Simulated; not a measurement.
# V2F4, LDA: a self-consistent calculation at fixed positions

Program: an electronic-structure code (development build), plane waves with its own PAW datasets. The cell is a known structure type with other elements put in, at an estimated volume. It was generated, and needn't be a real material.

## Input

Lengths are in Å, energies in eV and positions fractional. Keys for the starting density, mixing and convergence are left out.

```yaml
crystal:
  lattice:
    - [4.83201735, 0.0, 0.0]
    - [0.0, 4.83201735, 0.0]
    - [0.0, 0.0, 3.17633471]
  atoms:
    - { symbol: V, position: [0.0, 0.0, 0.0], spin: 3.0 }
    - { symbol: V, position: [0.5, 0.5, 0.5], spin: 3.0 }
    - { symbol: F, position: [0.304, 0.304, 0.0] }
    - { symbol: F, position: [0.696, 0.696, 0.0] }
    - { symbol: F, position: [0.804, 0.196, 0.5] }
    - { symbol: F, position: [0.196, 0.804, 0.5] }
kpoints:
  mp_grid: { grid: [4, 4, 6], shift: [0.5, 0.5, 0.0] }
magnetization:
  spin_polarized: true
scf:
  occupations: { method: fermi_dirac }
hamiltonian:
  pseudopotentials: { kind: paw }
  xc: lda
basis:
  ecutwfc: 420
```

## Result

- Free energy: -8898.4979 eV per cell, -1483.0830 eV per atom (its zero depends on the PAW datasets)
- Energy extrapolated to zero smearing: -8898.4898 eV per cell
- Valence electrons: 54
- k-points at the start of the run: 12
- Spin: collinear
- Total spin moment of the cell: about 6.0 μB

Electrons near each atom are the smooth valence density's integral over a sphere (radii in Å: V 1.40, F 0.96). The spheres may overlap, only waves up to 11 Å⁻¹ are summed, and the values aren't ionic charges. The spin moments are the program's own, from other spheres that don't overlap.

| Atom | Electrons | Spin moment, μB |
|---|---|---|
| V 1 | 12.33 | 2.23 |
| V 2 | 12.33 | 2.23 |
| F 3 | 6.72 | 0.03 |
| F 4 | 6.72 | 0.03 |
| F 5 | 6.72 | 0.03 |
| F 6 | 6.72 | 0.03 |

Long-wave Fourier components of the smooth valence density, as its integral over the cell times exp(-iG·r), in electrons:

| h k l | d, Å | Re | Im |
|---|---|---|---|
| 1 1 0 | 3.417 | 20.6 | 0.00 |
| 1 -1 0 | 3.417 | 20.6 | 0.00 |
| 0 1 1 | 2.654 | 8.61 | 0.00 |
| 0 1 -1 | 2.654 | 8.61 | 0.00 |
| 1 0 1 | 2.654 | 8.61 | 0.00 |
| 1 0 -1 | 2.654 | 8.61 | 0.00 |
| 0 2 0 | 2.416 | -0.48 | 0.00 |
| 2 0 0 | 2.416 | -0.48 | 0.00 |
| 1 1 1 | 2.326 | -16.3 | 0.00 |
| 1 1 -1 | 2.326 | -16.3 | 0.00 |
| 1 -1 1 | 2.326 | 16.3 | 0.00 |
| 1 -1 -1 | 2.326 | 16.3 | 0.00 |
| 1 2 0 | 2.161 | 10.2 | 0.00 |
| 1 -2 0 | 2.161 | -10.2 | 0.00 |

This state isn't known to be the ground state.
